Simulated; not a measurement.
# NiAg2O2, r2SCAN: a self-consistent calculation at fixed positions

Program: an electronic-structure code (development build), plane waves with its own PAW datasets. The cell is strained, with displaced atoms. It was generated, and needn't be a real material.

## Input

Lengths are in Å, energies in eV and positions fractional. Keys for the starting density, mixing and convergence are left out.

```yaml
crystal:
  lattice:
    - [2.993712, 0.060804, -0.013662]
    - [-1.444198, 2.488342, 0.070052]
    - [-1.516791, 1.009488, 8.023422]
  atoms:
    - { symbol: Ni, position: [0.004231, 0.022225, 0.995536] }
    - { symbol: Ag, position: [0.196789, 0.776516, 0.632988] }
    - { symbol: Ag, position: [0.743249, 0.196855, 0.359812] }
    - { symbol: O, position: [0.385415, 0.61984, 0.134098] }
    - { symbol: O, position: [0.629458, 0.35894, 0.8736] }
kpoints:
  mp_grid: { grid: [7, 7, 3], shift: [0.5, 0.0, 0.5] }
magnetization:
  spin_polarized: false
scf:
  occupations: { method: fermi_dirac, width: 0.0332 }
  lower_state_search: "off"
hamiltonian:
  pseudopotentials: { kind: paw }
  xc: r2scan
basis:
  ecutwfc: 500
```

## Result

- Free energy: -22187.6322 eV per cell, -4437.5264 eV per atom (its zero depends on the PAW datasets)
- Energy extrapolated to zero smearing: -22187.6251 eV per cell
- Valence electrons: 68
- k-points at the start of the run: 74
- Spin: not polarised

Electrons near each atom are the smooth valence density's integral over a sphere (radii in Å: Ni 1.38, Ag 1.40, O 0.95). The spheres may overlap, only waves up to 11 Å⁻¹ are summed, and the values aren't ionic charges.

| Atom | Electrons |
|---|---|
| Ni 1 | 18.15 |
| Ag 2 | 18.07 |
| Ag 3 | 18.07 |
| O 4 | 5.61 |
| O 5 | 5.64 |

Long-wave Fourier components of the smooth valence density, as the integral over the cell of the density times exp(-iG·r), in electrons:

| h k l | d, Å | Re | Im |
|---|---|---|---|
| 0 0 1 | 7.988 | 1.71 | -0.24 |
| 0 0 2 | 3.994 | 10.1 | 0.67 |
| 0 0 3 | 2.663 | 25.6 | 2.82 |
| 1 0 0 | 2.609 | 10.0 | 0.56 |
| 1 0 -1 | 2.550 | -5.93 | -3.75 |
| 1 -1 -1 | 2.521 | 13.3 | 2.11 |
| 0 1 0 | 2.488 | 12.2 | -1.60 |
| 0 1 1 | 2.486 | -6.60 | -3.39 |
| 1 -1 0 | 2.454 | -7.65 | -0.69 |
| 1 0 1 | 2.415 | 17.9 | 3.41 |
| 1 -1 -2 | 2.356 | 15.0 | 1.78 |
| 1 0 -2 | 2.283 | 35.5 | 1.77 |
| 0 1 -1 | 2.278 | 15.6 | -1.88 |
| 0 1 2 | 2.275 | 34.9 | 1.48 |

This state isn't known to be the ground state. Spin polarisation was switched off, and a magnetic state may lie much lower.
